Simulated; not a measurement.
# Rh4Si4, PBE: a self-consistent calculation at fixed positions

Program: an electronic-structure code (development build), plane waves with its own PAW datasets. The cell is strained, with displaced atoms. It was generated, and needn't be a real material.

## Input

Lengths are in Å, energies in eV and positions fractional. Keys for the starting density, mixing and convergence are left out.

```yaml
crystal:
  lattice:
    - [4.651309, 0.008379, -0.014278]
    - [0.008343, 4.603099, -0.018141]
    - [2.182991, -0.015809, 4.977646]
  atoms:
    - { symbol: Rh, position: [0.14924, 0.863619, 0.107572] }
    - { symbol: Rh, position: [0.332204, 0.34009, 0.462644] }
    - { symbol: Rh, position: [0.681182, 0.179947, 0.904746] }
    - { symbol: Rh, position: [0.718377, 0.681669, 0.601459] }
    - { symbol: Si, position: [0.241178, 0.85699, 0.575719] }
    - { symbol: Si, position: [0.265989, 0.43382, 0.926038] }
    - { symbol: Si, position: [0.818225, 0.147342, 0.373703] }
    - { symbol: Si, position: [0.711609, 0.662726, 0.092634] }
kpoints:
  mp_grid: { grid: [4, 4, 4], shift: [0.0, 0.5, 0.0] }
magnetization:
  spin_polarized: false
scf:
  occupations: { method: fermi_dirac }
  lower_state_search: "off"
hamiltonian:
  pseudopotentials: { kind: paw }
  xc: pbe
basis:
  ecutwfc: 420
```

## Result

- Free energy: -28157.8817 eV per cell, -3519.7352 eV per atom (its zero depends on the PAW datasets)
- Energy extrapolated to zero smearing: -28157.8387 eV per cell
- Valence electrons: 84
- k-points at the start of the run: 32
- Spin: not polarised

Electrons near each atom are the smooth valence density's integral over a sphere (radii in Å: Rh 1.40, Si 1.40). The spheres may overlap, only waves up to 11 Å⁻¹ are summed, and the values aren't ionic charges.

| Atom | Electrons |
|---|---|
| Rh 1 | 16.97 |
| Rh 2 | 16.71 |
| Rh 3 | 16.55 |
| Rh 4 | 16.66 |
| Si 5 | 3.77 |
| Si 6 | 4.18 |
| Si 7 | 4.18 |
| Si 8 | 3.79 |

Long-wave Fourier components of the smooth valence density, as its integral over the cell times exp(-iG·r), in electrons:

| h k l | d, Å | Re | Im |
|---|---|---|---|
| 0 0 1 | 4.984 | -2.07 | 3.41 |
| 0 1 0 | 4.603 | 1.28 | -0.19 |
| 1 0 0 | 4.265 | -6.71 | 2.64 |
| 1 0 1 | 4.163 | -10.9 | -5.77 |
| 0 1 -1 | 3.395 | 14.5 | 3.39 |
| 0 1 1 | 3.368 | 19.5 | -4.33 |
| 1 1 0 | 3.139 | 4.96 | 10.9 |
| 1 -1 0 | 3.119 | 8.60 | -11.9 |
| 1 -1 1 | 3.088 | -32.4 | -7.45 |
| 1 1 1 | 3.087 | 24.4 | -4.35 |
| 1 0 -1 | 2.745 | 23.2 | 8.22 |
| 1 0 2 | 2.664 | -8.10 | -13.1 |
| 0 0 2 | 2.492 | 16.7 | -4.91 |
| 1 1 -1 | 2.366 | 19.0 | 7.29 |

This state isn't known to be the ground state.
